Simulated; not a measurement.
# Nb2Pd6, PBE: a self-consistent calculation at fixed positions

Program: an electronic-structure code (development build), plane waves with its own PAW datasets. The cell is a slab in vacuum. It was generated, and needn't be a real material.

## Input

Lengths are in Å, energies in eV and positions fractional. Keys for the starting density, mixing and convergence are left out.

```yaml
crystal:
  lattice:
    - [4.818297, 0.0, 0.0]
    - [-1.510213, -3.524545, 0.0]
    - [0.0, 0.0, 17.094477]
  atoms:
    - { symbol: Nb, position: [0.136682, 0.062184, 0.078465] }
    - { symbol: Nb, position: [0.505349, 0.261356, 0.277836] }
    - { symbol: Pd, position: [0.536392, 0.757719, 0.024872] }
    - { symbol: Pd, position: [0.952091, 0.971189, 0.235535] }
    - { symbol: Pd, position: [0.745343, 0.37724, 0.123552] }
    - { symbol: Pd, position: [0.131254, 0.575453, 0.324212] }
    - { symbol: Pd, position: [0.317074, 0.653162, 0.173662] }
    - { symbol: Pd, position: [0.711517, 0.856156, 0.378616] }
kpoints:
  mp_grid: { grid: [4, 5, 1], shift: [0.0, 0.0, 0.0] }
magnetization:
  spin_polarized: false
scf:
  occupations: { method: fermi_dirac }
  lower_state_search: "off"
hamiltonian:
  pseudopotentials: { kind: paw }
  xc: pbe
basis:
  ecutwfc: 420
```

## Result

- Free energy: -50940.2226 eV per cell, -6367.5278 eV per atom (its zero depends on the PAW datasets)
- Energy extrapolated to zero smearing: -50940.1051 eV per cell
- Valence electrons: 134
- k-points at the start of the run: 11
- Spin: not polarised

Electrons near each atom are the smooth valence density's integral over a sphere (radii in Å: Nb 1.40, Pd 1.40). The spheres may overlap, only waves up to 11 Å⁻¹ are summed, and the values aren't ionic charges.

| Atom | Electrons |
|---|---|
| Nb 1 | 11.24 |
| Nb 2 | 11.34 |
| Pd 3 | 17.24 |
| Pd 4 | 17.63 |
| Pd 5 | 17.49 |
| Pd 6 | 17.49 |
| Pd 7 | 17.61 |
| Pd 8 | 17.22 |

Long-wave Fourier components of the smooth valence density, as its integral over the cell times exp(-iG·r), in electrons:

| h k l | d, Å | Re | Im |
|---|---|---|---|
| 0 0 1 | 17.095 | 28.1 | -95.2 |
| 0 0 2 | 8.547 | -23.9 | -14.4 |
| 0 0 3 | 5.698 | 15.5 | -11.9 |
| 1 0 0 | 4.429 | -3.49 | 5.58 |
| 1 0 1 | 4.287 | -10.3 | -9.67 |
| 1 0 -1 | 4.287 | -11.1 | 2.64 |
| 0 0 4 | 4.274 | -9.37 | -17.2 |
| 1 0 2 | 3.932 | -22.7 | 12.6 |
| 1 0 -2 | 3.932 | -11.6 | 5.82 |
| 0 1 0 | 3.525 | -0.25 | 22.2 |
| 1 -1 0 | 3.513 | 2.76 | 19.1 |
| 1 0 3 | 3.497 | 7.52 | 12.3 |
| 1 0 -3 | 3.497 | -19.5 | -6.23 |
| 0 1 1 | 3.452 | 8.14 | 2.29 |

This state isn't known to be the ground state.
